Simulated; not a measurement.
# H4P2O8Cs2, PBE: a self-consistent calculation at fixed positions

Program: an electronic-structure code (development build), plane waves with its own PAW datasets. The cell is strained, with displaced atoms. It was generated, and needn't be a real material.

## Input

Lengths are in Å, energies in eV and positions fractional. Keys for the starting density, mixing and convergence are left out.

```yaml
crystal:
  lattice:
    - [8.10073, 0.012534, 0.005162]
    - [0.010102, 6.490692, 0.017281]
    - [-1.52062, 0.010257, 4.862155]
  atoms:
    - { symbol: H, position: [0.350993, 0.766767, 0.185976] }
    - { symbol: H, position: [0.640377, 0.244829, 0.831812] }
    - { symbol: P, position: [0.251472, 0.772929, 0.533342] }
    - { symbol: P, position: [0.763508, 0.27077, 0.488529] }
    - { symbol: H, position: [0.980885, 0.50674, 0.481033] }
    - { symbol: H, position: [0.007025, 0.992532, 0.483143] }
    - { symbol: O, position: [0.316912, 0.755433, 0.850916] }
    - { symbol: O, position: [0.68436, 0.265583, 0.13717] }
    - { symbol: O, position: [0.396595, 0.752182, 0.380743] }
    - { symbol: O, position: [0.61091, 0.266034, 0.612296] }
    - { symbol: Cs, position: [0.265311, 0.249911, 0.01639] }
    - { symbol: Cs, position: [0.726445, 0.756304, 0.95164] }
    - { symbol: O, position: [0.133307, 0.948349, 0.386636] }
    - { symbol: O, position: [0.877001, 0.444574, 0.608848] }
    - { symbol: O, position: [0.134765, 0.543437, 0.431939] }
    - { symbol: O, position: [0.876344, 0.052281, 0.563401] }
kpoints:
  mp_grid: { grid: [3, 3, 4], shift: [0.5, 0.5, 0.5] }
magnetization:
  spin_polarized: false
scf:
  occupations: { method: fermi_dirac }
  lower_state_search: "off"
hamiltonian:
  pseudopotentials: { kind: paw }
  xc: pbe
basis:
  ecutwfc: 420
```

## Result

- Free energy: -17462.8322 eV per cell, -1091.4270 eV per atom (its zero depends on the PAW datasets)
- Energy extrapolated to zero smearing: -17462.8322 eV per cell
- Valence electrons: 80
- k-points at the start of the run: 18
- Spin: not polarised

Electrons near each atom are the smooth valence density's integral over a sphere (radii in Å: H 0.66, P 1.39, O 0.95, Cs 1.40). The spheres may overlap, only waves up to 11 Å⁻¹ are summed, and the values aren't ionic charges.

| Atom | Electrons |
|---|---|
| H 1 | 1.08 |
| H 2 | 0.81 |
| P 3 | 8.59 |
| P 4 | 8.73 |
| H 5 | 0.63 |
| H 6 | 0.65 |
| O 7 | 5.83 |
| O 8 | 5.70 |
| O 9 | 6.02 |
| O 10 | 5.97 |
| Cs 11 | 6.68 |
| Cs 12 | 6.68 |
| O 13 | 5.90 |
| O 14 | 5.97 |
| O 15 | 5.69 |
| O 16 | 5.78 |

Long-wave Fourier components of the smooth valence density, as its integral over the cell times exp(-iG·r), in electrons:

| h k l | d, Å | Re | Im |
|---|---|---|---|
| 1 0 0 | 7.733 | 1.50 | -0.35 |
| 0 1 0 | 6.491 | -0.54 | -0.38 |
| 1 1 0 | 4.983 | 18.0 | -2.74 |
| 1 -1 0 | 4.960 | -17.2 | -0.43 |
| 0 0 1 | 4.863 | -15.4 | 1.07 |
| 1 0 -1 | 4.813 | -5.17 | 0.25 |
| 0 1 1 | 3.902 | 1.05 | -2.07 |
| 0 1 -1 | 3.882 | -0.29 | 1.98 |
| 1 -1 -1 | 3.871 | 15.4 | 0.04 |
| 2 0 0 | 3.866 | -18.1 | 0.00 |
| 1 1 -1 | 3.862 | -15.5 | 1.88 |
| 1 0 1 | 3.655 | -17.3 | 0.08 |
| 2 0 -1 | 3.592 | -1.55 | -0.17 |
| 2 1 0 | 3.328 | -9.33 | 1.14 |

This state isn't known to be the ground state.
